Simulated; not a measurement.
# Sr6Ge4N4, PBE: a self-consistent calculation at fixed positions

Program: an electronic-structure code (development build), plane waves with its own PAW datasets. The cell is strained, with displaced atoms. It was generated, and needn't be a real material.

## Input

Lengths are in Å, energies in eV and positions fractional. Keys for the starting density, mixing and convergence are left out.

```yaml
crystal:
  lattice:
    - [9.266223, -0.005801, 0.056769]
    - [-0.002494, 4.066962, -0.010049]
    - [-3.719047, -0.020718, 9.23552]
  atoms:
    - { symbol: Sr, position: [0.316934, 0.229361, 0.942483] }
    - { symbol: Sr, position: [0.689119, 0.757836, 0.057083] }
    - { symbol: Sr, position: [0.506672, 0.26605, 0.660909] }
    - { symbol: Sr, position: [0.476008, 0.767377, 0.322898] }
    - { symbol: Sr, position: [0.119027, 0.243127, 0.362627] }
    - { symbol: Sr, position: [0.876174, 0.7547, 0.647454] }
    - { symbol: Ge, position: [0.764081, 0.236684, 0.356593] }
    - { symbol: Ge, position: [0.242763, 0.755363, 0.645126] }
    - { symbol: Ge, position: [0.911472, 0.248622, 0.937384] }
    - { symbol: Ge, position: [0.087267, 0.737812, 0.055386] }
    - { symbol: "N", position: [0.675358, 0.252307, 0.498351] }
    - { symbol: "N", position: [0.313825, 0.751893, 0.484797] }
    - { symbol: "N", position: [0.575125, 0.257571, 0.184297] }
    - { symbol: "N", position: [0.423947, 0.730304, 0.818482] }
kpoints:
  mp_grid: { grid: [2, 5, 2], shift: [0.0, 0.0, 0.5] }
magnetization:
  spin_polarized: false
scf:
  occupations: { method: fermi_dirac }
  lower_state_search: "off"
hamiltonian:
  pseudopotentials: { kind: paw }
  xc: pbe
basis:
  ecutwfc: 420
```

## Result

- Free energy: -39989.8432 eV per cell, -2856.4174 eV per atom (its zero depends on the PAW datasets)
- Energy extrapolated to zero smearing: -39989.7998 eV per cell
- Valence electrons: 136
- k-points at the start of the run: 10
- Spin: not polarised

Electrons near each atom are the smooth valence density's integral over a sphere (radii in Å: Sr 1.40, Ge 1.40, N 1.02). The spheres may overlap, only waves up to 11 Å⁻¹ are summed, and the values aren't ionic charges.

| Atom | Electrons |
|---|---|
| Sr 1 | 8.01 |
| Sr 2 | 8.00 |
| Sr 3 | 8.08 |
| Sr 4 | 8.06 |
| Sr 5 | 8.02 |
| Sr 6 | 8.00 |
| Ge 7 | 13.36 |
| Ge 8 | 13.33 |
| Ge 9 | 12.84 |
| Ge 10 | 12.82 |
| N 11 | 4.74 |
| N 12 | 4.73 |
| N 13 | 4.69 |
| N 14 | 4.72 |

Long-wave Fourier components of the smooth valence density, as its integral over the cell times exp(-iG·r), in electrons:

| h k l | d, Å | Re | Im |
|---|---|---|---|
| 0 0 1 | 9.258 | -0.42 | 0.03 |
| 1 0 0 | 8.617 | -0.10 | -0.75 |
| 1 0 -1 | 7.927 | 0.46 | 0.04 |
| 1 0 1 | 5.395 | 27.6 | 1.13 |
| 1 0 -2 | 4.897 | 25.7 | -1.79 |
| 0 0 2 | 4.629 | 15.0 | 1.39 |
| 2 0 -1 | 4.608 | 39.3 | -0.12 |
| 2 0 0 | 4.308 | -8.33 | 2.43 |
| 0 1 0 | 4.067 | 1.43 | -0.02 |
| 2 0 -2 | 3.964 | 9.28 | -1.97 |
| 0 1 -1 | 3.730 | 9.77 | 2.47 |
| 0 1 1 | 3.717 | -11.8 | -0.19 |
| 1 -1 0 | 3.682 | -26.5 | 0.50 |
| 1 1 0 | 3.674 | 26.5 | 0.46 |

This state isn't known to be the ground state.
